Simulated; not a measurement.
# Ir2GdSi2, PBE: a self-consistent calculation at fixed positions

Program: an electronic-structure code (development build), plane waves with its own PAW datasets. The cell is a known structure type with other elements put in, then strained and with its atoms displaced. It was generated, and needn't be a real material.

## Input

Lengths are in Å, energies in eV and positions fractional. Keys for the starting density, mixing and convergence are left out.

```yaml
crystal:
  lattice:
    - [0.002896, 4.260752, -0.003583]
    - [4.253532, 0.002896, -0.011361]
    - [2.141881, 2.136134, -5.136118]
  atoms:
    - { symbol: Ir, position: [0.766231, 0.285131, 0.542268] }
    - { symbol: Ir, position: [0.20572, 0.708545, 0.501628] }
    - { symbol: Gd, position: [0.044929, 0.03745, 0.968752] }
    - { symbol: Si, position: [0.40637, 0.372682, 0.210282] }
    - { symbol: Si, position: [0.568701, 0.540297, 0.829799] }
kpoints:
  mp_grid: { grid: [5, 5, 4], shift: [0.0, 0.5, 0.0] }
magnetization:
  spin_polarized: false
scf:
  occupations: { method: fermi_dirac }
  lower_state_search: "off"
hamiltonian:
  pseudopotentials: { kind: paw }
  xc: pbe
basis:
  ecutwfc: 420
```

## Result

- Free energy: -34468.6386 eV per cell, -6893.7277 eV per atom (its zero depends on the PAW datasets)
- Energy extrapolated to zero smearing: -34468.1946 eV per cell
- Valence electrons: 60
- k-points at the start of the run: 51
- Spin: not polarised

Electrons near each atom are the smooth valence density's integral over a sphere (radii in Å: Ir 1.40, Gd 1.40, Si 1.40). The spheres may overlap, only waves up to 11 Å⁻¹ are summed, and the values aren't ionic charges.

| Atom | Electrons |
|---|---|
| Ir 1 | 16.03 |
| Ir 2 | 15.93 |
| Gd 3 | 15.87 |
| Si 4 | 3.77 |
| Si 5 | 4.08 |

Long-wave Fourier components of the smooth valence density, as its integral over the cell times exp(-iG·r), in electrons:

| h k l | d, Å | Re | Im |
|---|---|---|---|
| 0 0 1 | 5.129 | -11.4 | 6.44 |
| 1 0 1 | 3.937 | 2.01 | -0.59 |
| 0 1 1 | 3.937 | 18.6 | -2.05 |
| 1 0 0 | 3.932 | 13.5 | -3.42 |
| 0 1 0 | 3.922 | 3.32 | -4.03 |
| 1 1 1 | 3.012 | -4.79 | -2.31 |
| 1 -1 0 | 3.008 | -7.19 | -2.31 |
| 0 1 2 | 2.672 | 1.49 | 3.65 |
| 1 0 2 | 2.669 | 17.1 | -0.46 |
| 1 0 -1 | 2.664 | 7.38 | -4.59 |
| 0 1 -1 | 2.658 | 10.5 | -3.61 |
| 1 1 2 | 2.603 | 22.3 | -3.35 |
| 1 -1 -1 | 2.598 | 25.7 | 1.19 |
| 1 -1 1 | 2.592 | 26.3 | 0.03 |

This state isn't known to be the ground state.
